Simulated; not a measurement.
# Ca8Bi16, r2SCAN: a self-consistent calculation at fixed positions

Program: an electronic-structure code (development build), plane waves with its own PAW datasets. The cell is a crystal's, with a point defect. It was generated, and needn't be a real material.

## Input

Lengths are in Å, energies in eV and positions fractional. Keys for the starting density, mixing and convergence are left out.

```yaml
crystal:
  lattice:
    - [9.322134, -0.147575, 0.027237]
    - [2.451232, -8.75383, -4.767998]
    - [-0.026748, -0.038365, -9.478631]
  atoms:
    - { symbol: Ca, position: [0.034625, 0.799986, 0.440546] }
    - { symbol: Ca, position: [0.037764, 0.795, 0.979382] }
    - { symbol: Ca, position: [0.562247, 0.808441, 0.48558] }
    - { symbol: Ca, position: [0.54946, 0.76944, 0.995577] }
    - { symbol: Ca, position: [0.4592, 0.186053, 0.037106] }
    - { symbol: Bi, position: [0.459376, 0.210468, 0.520256] }
    - { symbol: Ca, position: [0.964, 0.180002, 0.0362] }
    - { symbol: Ca, position: [0.905453, 0.199048, 0.525599] }
    - { symbol: Bi, position: [0.208977, 0.110428, 0.325051] }
    - { symbol: Bi, position: [0.226081, 0.125205, 0.83796] }
    - { symbol: Bi, position: [0.71455, 0.126246, 0.32408] }
    - { symbol: Bi, position: [0.71661, 0.139573, 0.80156] }
    - { symbol: Bi, position: [0.299181, 0.856956, 0.204713] }
    - { symbol: Bi, position: [0.257261, 0.881486, 0.661964] }
    - { symbol: Bi, position: [0.809269, 0.877131, 0.164945] }
    - { symbol: Bi, position: [0.770241, 0.849218, 0.680651] }
    - { symbol: Ca, position: [0.414434, 0.507195, 0.117656] }
    - { symbol: Bi, position: [0.401775, 0.503482, 0.642531] }
    - { symbol: Bi, position: [0.841753, 0.527406, 0.116064] }
    - { symbol: Bi, position: [0.8701, 0.505632, 0.607248] }
    - { symbol: Bi, position: [0.135485, 0.458624, 0.3923] }
    - { symbol: Bi, position: [0.120819, 0.482505, 0.879584] }
    - { symbol: Bi, position: [0.636997, 0.46118, 0.392247] }
    - { symbol: Bi, position: [0.595687, 0.505871, 0.865416] }
kpoints:
  mp_grid: { grid: [2, 2, 2], shift: [0.0, 0.5, 0.0] }
magnetization:
  spin_polarized: false
scf:
  occupations: { method: fermi_dirac, width: 0.0758 }
  lower_state_search: "off"
hamiltonian:
  pseudopotentials: { kind: paw }
  xc: r2scan
basis:
  ecutwfc: 500
```

## Result

- Free energy: -213159.4927 eV per cell, -8881.6455 eV per atom (its zero depends on the PAW datasets)
- Energy extrapolated to zero smearing: -213159.3849 eV per cell
- Valence electrons: 320
- k-points at the start of the run: 4
- Spin: not polarised

Electrons near each atom are the smooth valence density's integral over a sphere (radii in Å: Ca 1.40, Bi 1.40). The spheres may overlap, only waves up to 11 Å⁻¹ are summed, and the values aren't ionic charges.

| Atom | Electrons |
|---|---|
| Ca 1 | 8.39 |
| Ca 2 | 8.37 |
| Ca 3 | 8.43 |
| Ca 4 | 8.44 |
| Ca 5 | 8.37 |
| Bi 6 | 12.75 |
| Ca 7 | 8.37 |
| Ca 8 | 8.47 |
| Bi 9 | 12.88 |
| Bi 10 | 12.84 |
| Bi 11 | 12.92 |
| Bi 12 | 12.88 |
| Bi 13 | 12.89 |
| Bi 14 | 12.87 |
| Bi 15 | 12.95 |
| Bi 16 | 12.88 |
| Ca 17 | 8.46 |
| Bi 18 | 12.86 |
| Bi 19 | 12.86 |
| Bi 20 | 12.78 |
| Bi 21 | 12.80 |
| Bi 22 | 12.80 |
| Bi 23 | 12.97 |
| Bi 24 | 12.99 |

Long-wave Fourier components of the smooth valence density, as its integral over the cell times exp(-iG·r), in electrons:

| h k l | d, Å | Re | Im |
|---|---|---|---|
| 1 0 0 | 8.931 | -6.78 | 10.5 |
| 0 1 0 | 8.694 | -5.54 | -5.99 |
| 0 1 1 | 8.351 | 2.30 | -0.17 |
| 0 0 1 | 8.293 | -11.9 | 2.25 |
| 1 1 0 | 7.377 | 2.71 | -1.57 |
| 1 0 -1 | 6.566 | 4.42 | 5.89 |
| 1 1 1 | 6.542 | -5.75 | -5.53 |
| 1 -1 -1 | 5.737 | 15.4 | 0.02 |
| 1 0 1 | 5.684 | 6.70 | -6.92 |
| 1 -1 0 | 5.492 | 7.79 | -14.6 |
| 0 2 1 | 4.963 | 5.76 | -10.1 |
| 0 1 -1 | 4.927 | -1.11 | 18.5 |
| 1 2 1 | 4.866 | 1.00 | 2.78 |
| 1 1 -1 | 4.853 | 1.32 | -4.12 |

This state isn't known to be the ground state.
